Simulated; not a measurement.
# Ir6Hf2Ru8, LDA: a self-consistent calculation at fixed positions

Program: an electronic-structure code (development build), plane waves with its own PAW datasets. The cell is disordered. It was generated, and needn't be a real material.

## Input

Lengths are in Å, energies in eV and positions fractional. Keys for the starting density, mixing and convergence are left out.

```yaml
crystal:
  lattice:
    - [5.927056, -0.474589, 0.040766]
    - [0.998888, 5.435732, -0.717821]
    - [0.083156, 1.548227, 7.246424]
  atoms:
    - { symbol: Ir, position: [0.402502, 0.751757, 0.718681] }
    - { symbol: Ir, position: [0.658357, 0.806046, 0.20766] }
    - { symbol: Ir, position: [0.760476, 0.198841, 0.879022] }
    - { symbol: Ir, position: [0.304457, 0.881992, 0.402055] }
    - { symbol: Ir, position: [0.232274, 0.317754, 0.332592] }
    - { symbol: Ir, position: [0.389215, 0.046327, 0.968608] }
    - { symbol: Hf, position: [0.493502, 0.323397, 0.610564] }
    - { symbol: Hf, position: [0.012034, 0.01666, 0.147812] }
    - { symbol: Ru, position: [0.580168, 0.290743, 0.161885] }
    - { symbol: Ru, position: [0.681881, 0.904058, 0.515716] }
    - { symbol: Ru, position: [0.761555, 0.641033, 0.863042] }
    - { symbol: Ru, position: [0.018149, 0.895078, 0.693651] }
    - { symbol: Ru, position: [0.061541, 0.330813, 0.660271] }
    - { symbol: Ru, position: [0.112676, 0.405462, 0.967822] }
    - { symbol: Ru, position: [0.319438, 0.660334, 0.128373] }
    - { symbol: Ru, position: [0.844087, 0.277801, 0.4026] }
kpoints:
  mp_grid: { grid: [3, 3, 3], shift: [0.0, 0.0, 0.0] }
magnetization:
  spin_polarized: false
scf:
  occupations: { method: fermi_dirac }
  lower_state_search: "off"
hamiltonian:
  pseudopotentials: { kind: paw }
  xc: lda
basis:
  ecutwfc: 420
```

## Result

- Free energy: -146988.5099 eV per cell, -9186.7819 eV per atom (its zero depends on the PAW datasets)
- Energy extrapolated to zero smearing: -146988.2265 eV per cell
- Valence electrons: 282
- k-points at the start of the run: 14
- Spin: not polarised

Electrons near each atom are the smooth valence density's integral over a sphere (radii in Å: Ir 1.40, Hf 1.40, Ru 1.40). The spheres may overlap, only waves up to 11 Å⁻¹ are summed, and the values aren't ionic charges.

| Atom | Electrons |
|---|---|
| Ir 1 | 16.59 |
| Ir 2 | 16.43 |
| Ir 3 | 16.60 |
| Ir 4 | 16.52 |
| Ir 5 | 16.61 |
| Ir 6 | 16.55 |
| Hf 7 | 24.46 |
| Hf 8 | 24.74 |
| Ru 9 | 15.80 |
| Ru 10 | 15.79 |
| Ru 11 | 15.49 |
| Ru 12 | 15.57 |
| Ru 13 | 15.64 |
| Ru 14 | 15.73 |
| Ru 15 | 16.04 |
| Ru 16 | 15.76 |

Long-wave Fourier components of the smooth valence density, as its integral over the cell times exp(-iG·r), in electrons:

| h k l | d, Å | Re | Im |
|---|---|---|---|
| 0 0 1 | 7.387 | 5.27 | -2.19 |
| 1 0 0 | 5.916 | -11.3 | -5.66 |
| 0 1 0 | 5.527 | 22.9 | -24.0 |
| 1 0 -1 | 4.633 | 21.8 | 2.13 |
| 0 1 1 | 4.606 | 0.01 | -10.6 |
| 1 0 1 | 4.602 | 2.95 | -0.99 |
| 0 1 -1 | 4.265 | 1.74 | 23.2 |
| 1 1 0 | 4.257 | 14.9 | -6.49 |
| 1 -1 0 | 3.851 | 6.16 | 18.8 |
| 1 1 1 | 3.783 | -3.72 | -13.3 |
| 0 0 2 | 3.693 | -8.98 | -26.0 |
| 1 1 -1 | 3.601 | 3.23 | 2.47 |
| 1 -1 -1 | 3.502 | -14.2 | 7.28 |
| 1 -1 1 | 3.333 | 10.4 | -11.1 |

This state isn't known to be the ground state.
